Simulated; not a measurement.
# Cd2Ce2, PBE: a self-consistent calculation at fixed positions

Program: an electronic-structure code (development build), plane waves with its own PAW datasets. The cell is a crystal's, with a point defect. It was generated, and needn't be a real material.

## Input

Lengths are in Å, energies in eV and positions fractional. Keys for the starting density, mixing and convergence are left out.

```yaml
crystal:
  lattice:
    - [3.828841, -0.164555, -3.919332]
    - [-0.096331, 3.862895, 0.068224]
    - [3.823769, -0.028107, 3.914261]
  atoms:
    - { symbol: Cd, position: [0.964963, 0.928064, 0.00577] }
    - { symbol: Ce, position: [0.515155, 0.997162, 0.507909] }
    - { symbol: Ce, position: [0.986027, 0.503279, 0.48721] }
    - { symbol: Cd, position: [0.54014, 0.537838, 0.986404] }
kpoints:
  mp_grid: { grid: [4, 5, 4], shift: [0.0, 0.0, 0.5] }
magnetization:
  spin_polarized: false
scf:
  occupations: { method: gaussian, width: 0.0126 }
  lower_state_search: "off"
hamiltonian:
  pseudopotentials: { kind: paw }
  xc: pbe
basis:
  ecutwfc: 420
```

## Result

- Free energy: -29659.6705 eV per cell, -7414.9176 eV per atom (its zero depends on the PAW datasets)
- Energy extrapolated to zero smearing: -29659.6696 eV per cell
- Valence electrons: 64
- k-points at the start of the run: 40
- Spin: not polarised

Electrons near each atom are the smooth valence density's integral over a sphere (radii in Å: Cd 1.40, Ce 1.40). The spheres may overlap, only waves up to 11 Å⁻¹ are summed, and the values aren't ionic charges.

| Atom | Electrons |
|---|---|
| Cd 1 | 18.76 |
| Ce 2 | 9.40 |
| Ce 3 | 9.41 |
| Cd 4 | 18.75 |

Long-wave Fourier components of the smooth valence density, as its integral over the cell times exp(-iG·r), in electrons:

| h k l | d, Å | Re | Im |
|---|---|---|---|
| 0 0 1 | 5.470 | 17.5 | 0.59 |
| 1 0 0 | 5.470 | 0.14 | 9.82 |
| 1 0 -1 | 3.915 | 0.36 | 8.71 |
| 0 1 0 | 3.857 | -1.13 | 10.7 |
| 1 0 1 | 3.823 | -0.02 | 3.30 |
| 1 -1 0 | 3.246 | 17.9 | -3.45 |
| 0 1 -1 | 3.170 | -0.93 | 10.2 |
| 0 1 1 | 3.136 | -1.03 | 8.12 |
| 1 1 0 | 3.067 | 13.5 | 2.13 |
| 1 -1 -1 | 2.797 | 33.2 | -3.90 |
| 1 -1 1 | 2.786 | 32.8 | -2.37 |
| 0 0 2 | 2.735 | 32.6 | 1.46 |
| 2 0 0 | 2.735 | 29.7 | -0.77 |
| 1 1 -1 | 2.701 | 27.2 | 1.17 |

This state isn't known to be the ground state.
